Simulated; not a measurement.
# MnSnIr, a composed functional: a self-consistent calculation at fixed positions

Program: an electronic-structure code (development build), plane waves with its own PAW datasets. The cell is strained, with displaced atoms. It was generated, and needn't be a real material.

## Input

Lengths are in Å, energies in eV and positions fractional. Keys for the starting density, mixing and convergence are left out.

```yaml
crystal:
  lattice:
    - [0.003804, 3.163136, 3.137569]
    - [3.139711, -0.016564, 3.157936]
    - [3.13627, 3.180062, -0.013123]
  atoms:
    - { symbol: Mn, position: [0.007212, 0.986253, 0.973961], spin: 4.5 }
    - { symbol: Sn, position: [0.264791, 0.230769, 0.270699], spin: 0.0 }
    - { symbol: Ir, position: [0.510253, 0.435976, 0.559079], spin: 1.0 }
kpoints:
  mp_grid: { grid: [3, 3, 3], shift: [0, 0, 0] }
magnetization:
  spin_polarized: true
scf:
  occupations: { method: fermi_dirac }
hamiltonian:
  pseudopotentials: { kind: paw }
  xc:
    exchange: hjs_pbesol
    correlation: pbesol
    exx: { coeff: 0.15, omega: 0.182 }
basis:
  ecutwfc: 420
```

## Result

The hybrid ran on the mesh above. Its free energy and density were then corrected to a 5×5×5 mesh, by adding the change that a PBEsol run showed between the two meshes.

- Free energy: -21657.6525 eV per cell, -7219.2175 eV per atom (its zero depends on the PAW datasets)
- Valence electrons: 46
- k-points at the start of the run: 14
- Spin: collinear
- Total spin moment of the cell: about 4.3 μB

Electrons near each atom are the smooth valence density's integral over a sphere (radii in Å: Mn 1.40, Sn 1.40, Ir 1.40). The spheres may overlap, only waves up to 11 Å⁻¹ are summed, and the values aren't ionic charges. The spin moments are the program's own, from other spheres that don't overlap.

| Atom | Electrons | Spin moment, μB |
|---|---|---|
| Mn 1 | 14.01 | 4.12 |
| Sn 2 | 12.53 | -0.05 |
| Ir 3 | 15.88 | 0.21 |

Long-wave Fourier components of the smooth valence density, as the integral over the cell of the density times exp(-iG·r), in electrons:

| h k l | d, Å | Re | Im |
|---|---|---|---|
| 0 1 0 | 3.660 | 1.68 | -13.0 |
| 0 0 1 | 3.655 | -0.94 | -3.12 |
| 1 1 1 | 3.635 | 0.39 | 12.1 |
| 1 0 0 | 3.629 | -1.21 | -9.08 |
| 1 0 1 | 3.180 | 11.7 | -1.28 |
| 1 1 0 | 3.154 | 11.9 | 3.67 |
| 0 1 1 | 3.136 | 12.1 | 3.03 |
| 0 1 -1 | 2.251 | 19.2 | 5.68 |
| 1 1 2 | 2.233 | 19.9 | -1.06 |
| 1 -1 0 | 2.233 | 20.2 | -5.44 |
| 2 1 1 | 2.228 | 20.9 | -0.50 |
| 1 2 1 | 2.227 | 20.3 | 4.96 |
| 1 0 -1 | 2.221 | 20.5 | 0.55 |
| 1 -1 1 | 1.919 | 2.09 | -0.46 |

This state isn't known to be the ground state. The atoms' spin moments are those before the correction to the finer mesh.
